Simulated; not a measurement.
# CaSb2Cd2, HSE06 with spin-orbit coupling: a self-consistent calculation at fixed positions

Program: an electronic-structure code (development build), plane waves with its own PAW datasets. The cell is a known structure type with other elements put in, at an estimated volume. It was generated, and needn't be a real material.

## Input

Lengths are in Å, energies in eV and positions fractional. Keys for the starting density, mixing and convergence are left out.

```yaml
crystal:
  lattice:
    - [0.0, 4.702058, 0.0]
    - [4.702058, 0.0, 0.0]
    - [2.351029, 2.351029, -5.996155]
  atoms:
    - { symbol: Ca, position: [0.0, 0.0, 0.0] }
    - { symbol: Sb, position: [0.391, 0.391, 0.218] }
    - { symbol: Sb, position: [0.609, 0.609, 0.782] }
    - { symbol: Cd, position: [0.75, 0.25, 0.5] }
    - { symbol: Cd, position: [0.25, 0.75, 0.5] }
kpoints:
  mp_grid: { grid: [3, 3, 2], shift: [0, 0, 0] }
magnetization:
  noncollinear: true
  spin_orbit: true
scf:
  occupations: { method: fermi_dirac }
hamiltonian:
  pseudopotentials: { kind: paw_fr }
  xc: hse06
basis:
  ecutwfc: 420
```

## Result

The hybrid ran on the mesh above. Its free energy and density were then corrected to a 4×4×3 mesh, by adding the change that a PBE run showed between the two meshes.

- Free energy: -31305.9474 eV per cell, -6261.1895 eV per atom (its zero depends on the PAW datasets)
- Valence electrons: 80
- k-points at the start of the run: 8
- Spin: spinor wavefunctions, with every site's spin moment under 0.01 μB

Electrons near each atom are the smooth valence density's integral over a sphere (radii in Å: Ca 1.40, Sb 1.40, Cd 1.40). The spheres may overlap, only waves up to 11 Å⁻¹ are summed, and the values aren't ionic charges.

| Atom | Electrons |
|---|---|
| Ca 1 | 8.28 |
| Sb 2 | 13.29 |
| Sb 3 | 13.29 |
| Cd 4 | 18.77 |
| Cd 5 | 18.77 |

Long-wave Fourier components of the smooth valence density, as its integral over the cell times exp(-iG·r), in electrons:

| h k l | d, Å | Re | Im |
|---|---|---|---|
| 0 0 1 | 5.996 | -22.4 | 0.00 |
| 0 1 0 | 4.378 | -10.6 | 0.00 |
| 0 1 1 | 4.378 | -10.6 | 0.00 |
| 1 0 0 | 4.378 | -10.6 | 0.00 |
| 1 0 1 | 4.378 | -10.6 | 0.00 |
| 1 1 1 | 3.325 | -3.51 | 0.00 |
| 1 -1 0 | 3.325 | -3.50 | 0.00 |
| 0 1 2 | 3.046 | 14.0 | 0.00 |
| 0 1 -1 | 3.046 | 14.0 | 0.00 |
| 1 0 2 | 3.046 | 14.0 | 0.00 |
| 1 0 -1 | 3.046 | 14.0 | 0.00 |
| 0 0 2 | 2.998 | 16.0 | 0.00 |
| 1 1 0 | 2.908 | 35.2 | 0.00 |
| 1 1 2 | 2.908 | 35.2 | 0.00 |

This state isn't known to be the ground state.
